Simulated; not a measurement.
# Rh4DyCd, PBE: a self-consistent calculation at fixed positions

Program: an electronic-structure code (development build), plane waves with its own PAW datasets. The cell is a known structure type with other elements put in, then strained and with its atoms displaced. It was generated, and needn't be a real material.

## Input

Lengths are in Å, energies in eV and positions fractional. Keys for the starting density, mixing and convergence are left out.

```yaml
crystal:
  lattice:
    - [-0.110012, 3.523596, 3.608842]
    - [3.515144, -0.088617, 3.587447]
    - [3.452596, 3.439653, -0.026069]
  atoms:
    - { symbol: Rh, position: [0.617965, 0.635146, 0.606409] }
    - { symbol: Rh, position: [0.10196, 0.642877, 0.637003] }
    - { symbol: Rh, position: [0.620407, 0.62256, 0.110967] }
    - { symbol: Rh, position: [0.611727, 0.119116, 0.593702] }
    - { symbol: Dy, position: [0.234507, 0.265537, 0.277537] }
    - { symbol: Cd, position: [0.95553, 0.026275, 0.010979] }
kpoints:
  mp_grid: { grid: [4, 4, 5], shift: [0.5, 0.5, 0.0] }
magnetization:
  spin_polarized: false
scf:
  occupations: { method: fermi_dirac }
  lower_state_search: "off"
hamiltonian:
  pseudopotentials: { kind: paw }
  xc: pbe
basis:
  ecutwfc: 420
```

## Result

- Free energy: -44468.2963 eV per cell, -7411.3827 eV per atom (its zero depends on the PAW datasets)
- Energy extrapolated to zero smearing: -44467.8805 eV per cell
- Valence electrons: 108
- k-points at the start of the run: 40
- Spin: not polarised

Electrons near each atom are the smooth valence density's integral over a sphere (radii in Å: Rh 1.40, Dy 1.40, Cd 1.40). The spheres may overlap, only waves up to 11 Å⁻¹ are summed, and the values aren't ionic charges.

| Atom | Electrons |
|---|---|
| Rh 1 | 16.81 |
| Rh 2 | 16.68 |
| Rh 3 | 16.77 |
| Rh 4 | 16.78 |
| Dy 5 | 18.21 |
| Cd 6 | 19.00 |

Long-wave Fourier components of the smooth valence density, as its integral over the cell times exp(-iG·r), in electrons:

| h k l | d, Å | Re | Im |
|---|---|---|---|
| 1 0 0 | 4.192 | -1.98 | 7.77 |
| 0 1 0 | 4.159 | -2.48 | 2.53 |
| 0 0 1 | 4.059 | -6.43 | 0.80 |
| 1 1 1 | 4.020 | 3.31 | -5.07 |
| 1 1 0 | 3.611 | -0.93 | 1.65 |
| 0 1 1 | 3.535 | -4.82 | 0.17 |
| 1 0 1 | 3.523 | 3.49 | 4.68 |
| 1 -1 0 | 2.559 | 21.8 | 5.60 |
| 1 0 -1 | 2.543 | 21.9 | 3.85 |
| 0 1 -1 | 2.524 | 22.6 | -0.15 |
| 2 1 1 | 2.519 | 21.3 | 5.68 |
| 1 2 1 | 2.510 | 22.4 | -7.84 |
| 1 1 2 | 2.437 | 20.5 | -4.41 |
| 2 1 0 | 2.185 | 18.9 | 24.5 |

This state isn't known to be the ground state.
